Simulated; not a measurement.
# Hg2I2Ag2Br2, a composed functional: a self-consistent calculation at fixed positions

Program: an electronic-structure code (development build), plane waves with its own PAW datasets. The cell is a known structure type with other elements put in, then strained and with its atoms displaced. It was generated, and needn't be a real material.

## Input

Lengths are in Å, energies in eV and positions fractional. Keys for the starting density, mixing and convergence are left out.

```yaml
crystal:
  lattice:
    - [4.593093, -0.075268, -0.073355]
    - [2.418547, -7.598609, 0.00419]
    - [0.115978, 0.039863, -7.18464]
  atoms:
    - { symbol: Hg, position: [0.398432, 0.213045, 0.261285] }
    - { symbol: Hg, position: [0.603495, 0.808165, 0.760062] }
    - { symbol: I, position: [0.310024, 0.394794, 0.754195] }
    - { symbol: I, position: [0.691561, 0.590354, 0.259634] }
    - { symbol: Ag, position: [0.890978, 0.231289, 0.739098] }
    - { symbol: Ag, position: [0.106812, 0.767358, 0.238286] }
    - { symbol: Br, position: [0.000139, 0.009198, 0.494806] }
    - { symbol: Br, position: [0.005909, 0.994667, 0.001941] }
kpoints:
  mp_grid: { grid: [4, 3, 3], shift: [0.0, 0.0, 0.5] }
magnetization:
  spin_polarized: false
scf:
  occupations: { method: fermi_dirac }
  lower_state_search: "off"
hamiltonian:
  pseudopotentials: { kind: paw }
  xc: { exchange: { b88: 0.2, rpbe: 0.8 }, correlation: lda }
basis:
  ecutwfc: 420
```

## Result

- Free energy: -63995.9227 eV per cell, -7999.4903 eV per atom (its zero depends on the PAW datasets)
- Energy extrapolated to zero smearing: -63995.8194 eV per cell
- Valence electrons: 126
- k-points at the start of the run: 19
- Spin: not polarised

Electrons near each atom are the smooth valence density's integral over a sphere (radii in Å: Hg 1.40, I 1.40, Ag 1.40, Br 1.40). The spheres may overlap, only waves up to 11 Å⁻¹ are summed, and the values aren't ionic charges.

| Atom | Electrons |
|---|---|
| Hg 1 | 18.43 |
| Hg 2 | 18.45 |
| I 3 | 15.20 |
| I 4 | 15.17 |
| Ag 5 | 18.23 |
| Ag 6 | 18.19 |
| Br 7 | 6.20 |
| Br 8 | 6.18 |

Long-wave Fourier components of the smooth valence density, as its integral over the cell times exp(-iG·r), in electrons:

| h k l | d, Å | Re | Im |
|---|---|---|---|
| 0 1 0 | 7.558 | 1.68 | -2.02 |
| 0 0 1 | 7.181 | -0.57 | -0.22 |
| 0 1 -1 | 5.237 | -15.9 | 1.46 |
| 0 1 1 | 5.176 | 16.9 | 7.01 |
| 1 1 0 | 4.432 | -0.49 | 1.55 |
| 1 0 0 | 4.352 | -1.44 | 0.20 |
| 1 1 1 | 3.819 | 14.3 | -0.66 |
| 1 0 1 | 3.780 | -13.0 | -1.56 |
| 0 2 0 | 3.779 | -36.3 | 3.54 |
| 1 1 -1 | 3.726 | -14.0 | 3.69 |
| 1 0 -1 | 3.667 | 13.5 | -0.89 |
| 0 0 2 | 3.591 | -71.7 | 1.95 |
| 1 2 0 | 3.450 | 16.0 | -0.31 |
| 0 2 -1 | 3.360 | 29.9 | 2.99 |

This state isn't known to be the ground state.
